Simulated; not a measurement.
# AgCrSe2, r2SCAN +U: a self-consistent calculation at fixed positions

Program: an electronic-structure code (development build), plane waves with its own PAW datasets. The cell is a slab in vacuum. It was generated, and needn't be a real material.

## Input

Lengths are in Å, energies in eV and positions fractional. Keys for the starting density, mixing and convergence are left out.

```yaml
crystal:
  lattice:
    - [6.340382, 0.0, 0.0]
    - [1.122221, -7.126337, 0.0]
    - [0.0, 0.0, 18.32511269]
  atoms:
    - { symbol: Ag, position: [0.874052, 0.405615, 0.50301466] }
    - { symbol: Cr, position: [0.953858, 0.994227, 0.46384435] }
    - { symbol: Se, position: [0.830245, 0.730853, 0.53615565] }
    - { symbol: Se, position: [0.599016, 0.16356, 0.48283142] }
kpoints:
  mp_grid: { grid: [3, 3, 1], shift: [0.5, 0.0, 0.0] }
magnetization:
  spin_polarized: true
scf:
  occupations: { method: fermi_dirac }
hamiltonian:
  pseudopotentials: { kind: paw }
  xc: r2scan
  hubbard:
    projectors: all-electron-ortho-atomic
    sites: [{ species: Cr, l: d, u_eff: 4.08 }]
efield:
  axis: 3
  dipole_correction: true
basis:
  ecutwfc: 500
```

## Result

- Free energy: -21938.9467 eV per cell, -5484.7367 eV per atom (its zero depends on the PAW datasets)
- Energy extrapolated to zero smearing: -21938.9091 eV per cell
- Valence electrons: 65
- k-points at the start of the run: 5
- Spin: collinear
- Total spin moment of the cell: about 3.0 μB

Electrons near each atom are the smooth valence density's integral over a sphere (radii in Å: Ag 1.40, Cr 1.40, Se 1.40). The spheres may overlap, only waves up to 11 Å⁻¹ are summed, and the values aren't ionic charges. The spin moments are the program's own, from other spheres that don't overlap.

| Atom | Electrons | Spin moment, μB |
|---|---|---|
| Ag 1 | 18.00 | -0.09 |
| Cr 2 | 12.92 | 3.80 |
| Se 3 | 14.91 | -0.45 |
| Se 4 | 14.86 | -0.43 |

Eigenvalues of the Hubbard occupation matrices (spin up; spin down):

- Cr 2 3d: 0.75 0.94 0.98 0.99 0.99; 0.01 0.02 0.03 0.03 0.08

Long-wave Fourier components of the smooth valence density, as the integral over the cell of the density times exp(-iG·r), in electrons:

| h k l | d, Å | Re | Im |
|---|---|---|---|
| 0 0 1 | 18.325 | -63.3 | -0.83 |
| 0 0 2 | 9.163 | 58.5 | 1.60 |
| 0 1 0 | 7.126 | 4.04 | -7.27 |
| 0 1 1 | 6.642 | -8.07 | 3.23 |
| 0 1 -1 | 6.642 | 0.71 | 11.7 |
| 1 0 0 | 6.263 | 18.9 | 37.0 |
| 0 0 3 | 6.108 | -51.5 | -2.29 |
| 1 0 1 | 5.927 | -19.6 | -35.7 |
| 1 0 -1 | 5.927 | -17.1 | -36.6 |
| 0 1 2 | 5.625 | 11.0 | -0.02 |
| 0 1 -2 | 5.625 | -5.63 | -16.2 |
| 1 0 2 | 5.171 | 19.1 | 32.7 |
| 1 0 -2 | 5.171 | 14.2 | 34.4 |
| 1 1 0 | 5.116 | -3.59 | 7.02 |

This state isn't known to be the ground state.
